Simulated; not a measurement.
# Te2, a composed functional: a self-consistent calculation at fixed positions

Program: an electronic-structure code (development build), plane waves with its own PAW datasets. The system is an isolated atom, molecule or cluster in a periodic box.

## Input

Lengths are in Å, energies in eV and positions fractional. Keys for the starting density, mixing and convergence are left out.

```yaml
crystal:
  lattice:
    - [12.701714, 0.0, 0.0]
    - [0.0, 12.701714, 0.0]
    - [0.0, 0.0, 12.701714]
  atoms:
    - { symbol: Te, position: [0.5, 0.5, 0.387957724], spin: 1.0 }
    - { symbol: Te, position: [0.5, 0.5, 0.612042276], spin: 1.0 }
kpoints:
  mp_grid: { grid: [1, 1, 1], shift: [0.0, 0.0, 0.0] }
magnetization:
  spin_polarized: true
scf:
  occupations: { method: fermi_dirac }
hamiltonian:
  pseudopotentials: { kind: paw }
  xc:
    exchange: { pbe: { weight: 1.0, kappa: 0.635, mu: 0.1284 } }
    correlation: lyp
basis:
  ecutwfc: 420
```

## Result

- Free energy: -13779.0895 eV per cell, -6889.5448 eV per atom (its zero depends on the PAW datasets)
- Energy extrapolated to zero smearing: -13779.0617 eV per cell
- Valence electrons: 32
- k-points at the start of the run: 1
- Spin: collinear
- Total spin moment of the cell: about 1.9 μB

Electrons near each atom are the smooth valence density's integral over a sphere (radii in Å: Te 1.40). The spheres may overlap, only waves up to 11 Å⁻¹ are summed, and the values aren't ionic charges. The spin moments are the program's own, from other spheres that don't overlap.

| Atom | Electrons | Spin moment, μB |
|---|---|---|
| Te 1 | 13.87 | 0.48 |
| Te 2 | 13.87 | 0.48 |

Long-wave Fourier components of the smooth valence density, as its integral over the cell times exp(-iG·r), in electrons:

| h k l | d, Å | Re | Im |
|---|---|---|---|
| 0 0 1 | 12.702 | -23.6 | 0.00 |
| 0 1 0 | 12.702 | -30.8 | 0.00 |
| 1 0 0 | 12.702 | -30.8 | 0.00 |
| 0 1 1 | 8.982 | 22.7 | 0.00 |
| 0 1 -1 | 8.982 | 22.7 | 0.00 |
| 1 0 1 | 8.982 | 22.7 | 0.00 |
| 1 0 -1 | 8.982 | 22.7 | 0.00 |
| 1 1 0 | 8.982 | 29.7 | 0.00 |
| 1 -1 0 | 8.982 | 29.7 | 0.00 |
| 1 1 1 | 7.333 | -21.9 | 0.00 |
| 1 1 -1 | 7.333 | -21.9 | 0.00 |
| 1 -1 1 | 7.333 | -21.9 | 0.00 |
| 1 -1 -1 | 7.333 | -21.9 | 0.00 |
| 0 0 2 | 6.351 | 4.65 | 0.00 |

This state isn't known to be the ground state.
